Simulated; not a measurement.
# HfSnNi, PBE: a self-consistent calculation at fixed positions

Program: an electronic-structure code (development build), plane waves with its own PAW datasets. The cell is strained, with displaced atoms. It was generated, and needn't be a real material.

## Input

Lengths are in Å, energies in eV and positions fractional. Keys for the starting density, mixing and convergence are left out.

```yaml
crystal:
  lattice:
    - [-0.032854, 2.892225, 2.922405]
    - [3.047599, -0.080096, 2.969646]
    - [3.074403, 2.966271, -0.1069]
  atoms:
    - { symbol: Hf, position: [0.23941, 0.239016, 0.264331] }
    - { symbol: Sn, position: [0.996877, 0.001205, 0.995997] }
    - { symbol: Ni, position: [0.489693, 0.496388, 0.510802] }
kpoints:
  mp_grid: { grid: [5, 5, 5], shift: [0.0, 0.5, 0.0] }
magnetization:
  spin_polarized: false
scf:
  occupations: { method: fermi_dirac }
  lower_state_search: "off"
hamiltonian:
  pseudopotentials: { kind: paw }
  xc: pbe
basis:
  ecutwfc: 420
```

## Result

- Free energy: -27583.7446 eV per cell, -9194.5815 eV per atom (its zero depends on the PAW datasets)
- Energy extrapolated to zero smearing: -27583.7169 eV per cell
- Valence electrons: 58
- k-points at the start of the run: 63
- Spin: not polarised

Electrons near each atom are the smooth valence density's integral over a sphere (radii in Å: Hf 1.40, Sn 1.40, Ni 1.38). The spheres may overlap, only waves up to 11 Å⁻¹ are summed, and the values aren't ionic charges.

| Atom | Electrons |
|---|---|
| Hf 1 | 24.48 |
| Sn 2 | 12.73 |
| Ni 3 | 17.75 |

Long-wave Fourier components of the smooth valence density, as the integral over the cell of the density times exp(-iG·r), in electrons:

| h k l | d, Å | Re | Im |
|---|---|---|---|
| 0 0 1 | 3.561 | -7.03 | -17.9 |
| 0 1 0 | 3.521 | -4.01 | -19.5 |
| 1 0 0 | 3.443 | -4.07 | -19.6 |
| 1 1 1 | 3.394 | -6.23 | 18.7 |
| 0 1 1 | 3.077 | 4.39 | -0.10 |
| 1 1 0 | 2.996 | 4.45 | -1.07 |
| 1 0 1 | 2.966 | 4.32 | 0.73 |
| 1 0 -1 | 2.168 | 29.9 | 3.51 |
| 0 1 -1 | 2.165 | 30.0 | 2.92 |
| 1 -1 0 | 2.139 | 29.8 | 0.58 |
| 1 1 2 | 2.133 | 29.7 | -0.76 |
| 1 2 1 | 2.126 | 29.5 | 2.12 |
| 2 1 1 | 2.055 | 28.5 | 2.61 |
| 0 1 2 | 1.863 | -3.86 | 12.3 |

This state isn't known to be the ground state. Spin polarisation was switched off, and a magnetic state may lie much lower.
